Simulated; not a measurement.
# HNbO3, LDA +U: a self-consistent calculation at fixed positions

Program: an electronic-structure code (development build), plane waves with its own PAW datasets. The cell is a known structure type with other elements put in, then strained and with its atoms displaced. It was generated, and needn't be a real material.

## Input

Lengths are in Å, energies in eV and positions fractional. Keys for the starting density, mixing and convergence are left out.

```yaml
crystal:
  lattice:
    - [3.599678, -0.023972, -0.011022]
    - [-0.023972, 3.610092, 0.044086]
    - [-0.011022, 0.044086, 3.710778]
  atoms:
    - { symbol: H, position: [0.993772, 0.967081, 0.993031] }
    - { symbol: Nb, position: [0.491972, 0.491773, 0.501436] }
    - { symbol: O, position: [0.473941, 0.464186, 0.991215] }
    - { symbol: O, position: [0.990466, 0.511607, 0.509783] }
    - { symbol: O, position: [0.533044, 0.974851, 0.519431] }
kpoints:
  mp_grid: { grid: [5, 5, 5], shift: [0.0, 0.5, 0.5] }
magnetization:
  spin_polarized: false
scf:
  occupations: { method: gaussian, width: 0.0793 }
  lower_state_search: "off"
hamiltonian:
  pseudopotentials: { kind: paw }
  xc: lda
  hubbard:
    projectors: all-electron-ortho-atomic
    sites: [{ species: Nb, l: d, u_eff: 1.69 }]
basis:
  ecutwfc: 420
```

## Result

- Free energy: -6118.8442 eV per cell, -1223.7688 eV per atom (its zero depends on the PAW datasets)
- Energy extrapolated to zero smearing: -6118.8413 eV per cell
- Valence electrons: 32
- k-points at the start of the run: 63
- Spin: not polarised

Electrons near each atom are the smooth valence density's integral over a sphere (radii in Å: H 0.66, Nb 1.40, O 0.95). The spheres may overlap, only waves up to 11 Å⁻¹ are summed, and the values aren't ionic charges.

| Atom | Electrons |
|---|---|
| H 1 | 0.29 |
| Nb 2 | 13.88 |
| O 3 | 5.84 |
| O 4 | 5.94 |
| O 5 | 5.93 |

Eigenvalues of the Hubbard occupation matrices (for one spin):

- Nb 2 4d: 0.28 0.28 0.29 0.38 0.39

Long-wave Fourier components of the smooth valence density, as its integral over the cell times exp(-iG·r), in electrons:

| h k l | d, Å | Re | Im |
|---|---|---|---|
| 0 0 1 | 3.710 | -12.5 | 1.30 |
| 0 1 0 | 3.609 | -12.3 | -0.26 |
| 1 0 0 | 3.599 | -12.1 | 0.13 |
| 0 1 1 | 2.619 | 2.09 | -1.51 |
| 1 0 -1 | 2.591 | 1.96 | -0.93 |
| 1 0 1 | 2.576 | 1.79 | -1.91 |
| 1 -1 0 | 2.566 | 2.13 | 0.61 |
| 0 1 -1 | 2.556 | 2.10 | -1.45 |
| 1 1 0 | 2.532 | 1.47 | 2.37 |
| 1 -1 -1 | 2.131 | 5.72 | -0.64 |
| 1 1 1 | 2.104 | 5.49 | 0.29 |
| 1 -1 1 | 2.090 | 5.42 | -1.29 |
| 1 1 -1 | 2.079 | 5.61 | 1.03 |
| 0 0 2 | 1.855 | 11.6 | -0.74 |

This state isn't known to be the ground state.
